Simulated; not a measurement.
# Ir, r2SCAN: a self-consistent calculation at fixed positions

Program: an electronic-structure code (development build), plane waves with its own PAW datasets. The system is an isolated atom, molecule or cluster in a periodic box.

## Input

Lengths are in Å, energies in eV and positions fractional. Keys for the starting density, mixing and convergence are left out.

```yaml
crystal:
  lattice:
    - [7.964621, 0.0, 0.0]
    - [0.0, 8.050848, 0.0]
    - [0.0, 0.0, 8.148181]
  atoms:
    - { symbol: Ir, position: [0.5, 0.5, 0.5], spin: 3.0 }
kpoints:
  mp_grid: { grid: [1, 1, 1], shift: [0.0, 0.0, 0.0] }
magnetization:
  spin_polarized: true
scf:
  occupations: { method: gaussian, width: 0.0325 }
hamiltonian:
  pseudopotentials: { kind: paw }
  xc: r2scan
basis:
  ecutwfc: 500
```

## Result

- Free energy: -11941.6245 eV per cell, -11941.6245 eV per atom (its zero depends on the PAW datasets)
- Energy extrapolated to zero smearing: -11941.6245 eV per cell
- Valence electrons: 17
- k-points at the start of the run: 1 (the crystal's symmetry wasn't imposed)
- Spin: collinear
- Total spin moment of the cell: about 3.0 μB

Electrons near each atom are the smooth valence density's integral over a sphere (radii in Å: Ir 1.40). The spheres may overlap, only waves up to 11 Å⁻¹ are summed, and the values aren't ionic charges. The spin moments are the program's own, from other spheres that don't overlap.

| Atom | Electrons | Spin moment, μB |
|---|---|---|
| Ir 1 | 15.25 | 3.00 |

Long-wave Fourier components of the smooth valence density, as its integral over the cell times exp(-iG·r), in electrons:

| h k l | d, Å | Re | Im |
|---|---|---|---|
| 0 0 1 | 8.148 | -15.6 | 0.00 |
| 0 1 0 | 8.051 | -15.6 | 0.00 |
| 1 0 0 | 7.965 | -15.6 | 0.00 |
| 0 1 1 | 5.727 | 14.5 | 0.00 |
| 0 1 -1 | 5.727 | 14.3 | 0.00 |
| 1 0 1 | 5.696 | 14.5 | 0.00 |
| 1 0 -1 | 5.696 | 14.3 | 0.00 |
| 1 1 0 | 5.662 | 14.4 | 0.00 |
| 1 -1 0 | 5.662 | 14.2 | 0.00 |
| 1 1 1 | 4.650 | -13.6 | 0.00 |
| 1 1 -1 | 4.650 | -13.2 | 0.00 |
| 1 -1 1 | 4.650 | -13.2 | 0.00 |
| 1 -1 -1 | 4.650 | -13.2 | 0.00 |
| 0 0 2 | 4.074 | 12.5 | 0.00 |

This state isn't known to be the ground state.
